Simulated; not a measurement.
# S8Si4Se, BLYP: a self-consistent calculation at fixed positions

Program: an electronic-structure code (development build), plane waves with its own PAW datasets. The cell is a crystal's, with a point defect. It was generated, and needn't be a real material.

## Input

Lengths are in Å, energies in eV and positions fractional. Keys for the starting density, mixing and convergence are left out.

```yaml
crystal:
  lattice:
    - [-4.862627, 2.865498, 8.503823]
    - [0.026542, -5.624235, -0.020454]
    - [4.851907, 2.799556, 2.850492]
  atoms:
    - { symbol: S, position: [0.438372, 0.369852, 0.681322] }
    - { symbol: S, position: [0.9259, 0.82305, 0.158348] }
    - { symbol: S, position: [0.054438, 0.125942, 0.813023] }
    - { symbol: S, position: [0.547919, 0.636295, 0.324615] }
    - { symbol: S, position: [0.197168, 0.520363, 0.429255] }
    - { symbol: S, position: [0.693005, 0.012633, 0.906692] }
    - { symbol: S, position: [0.299602, 0.98768, 0.093591] }
    - { symbol: S, position: [0.801345, 0.455388, 0.569677] }
    - { symbol: Si, position: [0.130326, 0.12022, 0.154556] }
    - { symbol: Si, position: [0.620508, 0.633363, 0.625566] }
    - { symbol: Si, position: [0.383064, 0.362394, 0.390262] }
    - { symbol: Si, position: [0.878323, 0.844515, 0.846785] }
    - { symbol: Se, position: [0.466255, 0.027009, 0.812106] }
kpoints:
  mp_grid: { grid: [2, 4, 3], shift: [0.0, 0.5, 0.0] }
magnetization:
  spin_polarized: false
scf:
  occupations: { method: cold, width: 0.0277 }
  lower_state_search: "off"
hamiltonian:
  pseudopotentials: { kind: paw }
  xc: blyp
basis:
  ecutwfc: 420
```

## Result

- Free energy: -15292.9254 eV per cell, -1176.3789 eV per atom (its zero depends on the PAW datasets)
- Energy extrapolated to zero smearing: -15292.9254 eV per cell
- Valence electrons: 80
- k-points at the start of the run: 12
- Spin: not polarised

Electrons near each atom are the smooth valence density's integral over a sphere (radii in Å: S 1.32, Si 1.40, Se 1.40). The spheres may overlap, only waves up to 11 Å⁻¹ are summed, and the values aren't ionic charges.

| Atom | Electrons |
|---|---|
| S 1 | 5.74 |
| S 2 | 5.41 |
| S 3 | 5.41 |
| S 4 | 5.58 |
| S 5 | 5.42 |
| S 6 | 5.54 |
| S 7 | 5.71 |
| S 8 | 5.44 |
| Si 9 | 3.94 |
| Si 10 | 4.14 |
| Si 11 | 4.38 |
| Si 12 | 4.09 |
| Se 13 | 15.08 |

Long-wave Fourier components of the smooth valence density, as its integral over the cell times exp(-iG·r), in electrons:

| h k l | d, Å | Re | Im |
|---|---|---|---|
| 1 0 0 | 9.780 | -15.4 | -3.10 |
| 0 0 1 | 5.633 | 4.04 | 13.7 |
| 1 0 1 | 4.902 | -2.86 | -12.2 |
| 2 0 0 | 4.890 | 11.7 | 6.55 |
| 1 -1 0 | 4.888 | 3.91 | -5.69 |
| 1 -1 1 | 4.881 | -1.29 | -14.3 |
| 0 1 0 | 4.875 | 12.5 | -1.68 |
| 1 0 -1 | 4.861 | 6.46 | 11.4 |
| 0 1 -1 | 4.848 | 18.8 | -12.3 |
| 2 -1 1 | 4.006 | -1.26 | 12.8 |
| 2 -1 0 | 3.999 | 9.76 | 4.99 |
| 1 1 0 | 3.977 | -11.3 | -0.26 |
| 1 1 -1 | 3.952 | -5.68 | 11.0 |
| 2 0 1 | 3.711 | 0.29 | 13.0 |

This state isn't known to be the ground state.
